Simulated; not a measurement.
# YOs2Si2, LDA with spin-orbit coupling: a self-consistent calculation at fixed positions

Program: an electronic-structure code (development build), plane waves with its own PAW datasets. The cell is strained, with displaced atoms. It was generated, and needn't be a real material.

## Input

Lengths are in Å, energies in eV and positions fractional. Keys for the starting density, mixing and convergence are left out.

```yaml
crystal:
  lattice:
    - [0.005247, 4.259772, 0.001643]
    - [4.184225, 0.005247, -0.033977]
    - [2.134546, 2.130584, -4.891524]
  atoms:
    - { symbol: "Y", position: [0.996663, 0.999072, 0.004587] }
    - { symbol: Os, position: [0.76322, 0.266225, 0.502609], spin: 2, spin_axis: [0.37145, 0.37076, -0.85121] }
    - { symbol: Os, position: [0.271366, 0.756924, 0.497859], spin: 2, spin_axis: [0.37145, 0.37076, -0.85121] }
    - { symbol: Si, position: [0.364182, 0.353307, 0.252934] }
    - { symbol: Si, position: [0.614213, 0.631218, 0.748408] }
kpoints:
  mp_grid: { grid: [5, 5, 4], shift: [0.0, 0.5, 0.5] }
magnetization:
  noncollinear: true
  spin_orbit: true
scf:
  occupations: { method: fermi_dirac }
hamiltonian:
  pseudopotentials: { kind: paw_fr }
  xc: lda
basis:
  ecutwfc: 420
```

## Result

- Free energy: -27259.9594 eV per cell, -5451.9919 eV per atom (its zero depends on the PAW datasets)
- Energy extrapolated to zero smearing: -27259.9062 eV per cell
- Valence electrons: 51
- k-points at the start of the run: 100
- Spin: spinor wavefunctions, with every site's spin moment under 0.01 μB

Electrons near each atom are the smooth valence density's integral over a sphere (radii in Å: Y 1.40, Os 1.40, Si 1.40). The spheres may overlap, only waves up to 11 Å⁻¹ are summed, and the values aren't ionic charges.

| Atom | Electrons |
|---|---|
| Y 1 | 8.84 |
| Os 2 | 15.04 |
| Os 3 | 15.07 |
| Si 4 | 4.01 |
| Si 5 | 3.99 |

Long-wave Fourier components of the smooth valence density, as its integral over the cell times exp(-iG·r), in electrons:

| h k l | d, Å | Re | Im |
|---|---|---|---|
| 0 0 1 | 4.875 | -17.8 | -0.20 |
| 1 0 0 | 3.905 | 3.52 | 0.03 |
| 1 0 1 | 3.902 | 4.39 | -0.24 |
| 0 1 1 | 3.868 | 4.89 | -0.36 |
| 0 1 0 | 3.822 | 3.68 | -0.02 |
| 1 1 1 | 2.989 | -10.5 | 3.63 |
| 1 -1 0 | 2.981 | -10.7 | 0.79 |
| 0 1 2 | 2.587 | 4.28 | -0.10 |
| 1 0 -1 | 2.585 | 5.87 | 0.23 |
| 1 0 2 | 2.583 | 5.32 | -0.10 |
| 1 1 2 | 2.561 | 19.1 | -2.93 |
| 1 -1 -1 | 2.557 | 19.3 | -0.34 |
| 0 1 -1 | 2.546 | 5.36 | 0.19 |
| 1 1 0 | 2.535 | 18.7 | -2.64 |

This state isn't known to be the ground state.
